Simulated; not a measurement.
# Au3Cd3Zn3, PBE: a self-consistent calculation at fixed positions

Program: an electronic-structure code (development build), plane waves with its own PAW datasets. The cell is a known structure type with other elements put in, then strained and with its atoms displaced. It was generated, and needn't be a real material.

## Input

Lengths are in Å, energies in eV and positions fractional. Keys for the starting density, mixing and convergence are left out.

```yaml
crystal:
  lattice:
    - [7.126184, -0.177979, -0.033806]
    - [-3.717226, 5.869216, -0.093718]
    - [-0.017704, -0.066894, 3.796977]
  atoms:
    - { symbol: Au, position: [0.996726, 0.97275, 0.012166] }
    - { symbol: Cd, position: [0.761603, 0.99613, 0.482862] }
    - { symbol: Cd, position: [0.236832, 0.273786, 0.5135] }
    - { symbol: Cd, position: [0.989937, 0.735375, 0.505471] }
    - { symbol: Au, position: [0.31534, 0.67126, 0.465356] }
    - { symbol: Au, position: [0.649512, 0.335643, 0.434193] }
    - { symbol: Zn, position: [0.40295, 0.015307, 0.958292] }
    - { symbol: Zn, position: [0.595908, 0.597768, 0.050036] }
    - { symbol: Zn, position: [0.986388, 0.389983, 0.036592] }
kpoints:
  mp_grid: { grid: [3, 3, 5], shift: [0.0, 0.5, 0.5] }
magnetization:
  spin_polarized: false
scf:
  occupations: { method: gaussian, width: 0.0545 }
  lower_state_search: "off"
hamiltonian:
  pseudopotentials: { kind: paw }
  xc: pbe
basis:
  ecutwfc: 420
```

## Result

- Free energy: -74166.5892 eV per cell, -8240.7321 eV per atom (its zero depends on the PAW datasets)
- Energy extrapolated to zero smearing: -74166.5860 eV per cell
- Valence electrons: 153
- k-points at the start of the run: 23
- Spin: not polarised

Electrons near each atom are the smooth valence density's integral over a sphere (radii in Å: Au 1.40, Cd 1.40, Zn 1.40). The spheres may overlap, only waves up to 11 Å⁻¹ are summed, and the values aren't ionic charges.

| Atom | Electrons |
|---|---|
| Au 1 | 18.32 |
| Cd 2 | 19.02 |
| Cd 3 | 19.07 |
| Cd 4 | 19.24 |
| Au 5 | 18.02 |
| Au 6 | 18.05 |
| Zn 7 | 11.17 |
| Zn 8 | 11.26 |
| Zn 9 | 11.20 |

Long-wave Fourier components of the smooth valence density, as its integral over the cell times exp(-iG·r), in electrons:

| h k l | d, Å | Re | Im |
|---|---|---|---|
| 1 -1 0 | 6.205 | 12.0 | -1.46 |
| 1 0 0 | 5.923 | 13.7 | 0.50 |
| 0 1 0 | 5.772 | 7.03 | 2.05 |
| 0 0 1 | 3.795 | -31.1 | -12.1 |
| 2 -1 0 | 3.559 | 16.4 | -3.26 |
| 1 -2 0 | 3.461 | 8.89 | 9.28 |
| 1 1 0 | 3.314 | 11.0 | 15.2 |
| 1 -1 1 | 3.252 | 6.25 | -3.70 |
| 1 0 -1 | 3.237 | -4.82 | 0.01 |
| 0 1 -1 | 3.226 | 8.82 | -7.92 |
| 1 -1 -1 | 3.222 | 2.75 | -5.44 |
| 1 0 1 | 3.155 | 9.48 | 3.81 |
| 0 1 1 | 3.118 | 7.43 | 6.34 |
| 2 -2 0 | 3.102 | -1.79 | 3.62 |

This state isn't known to be the ground state.
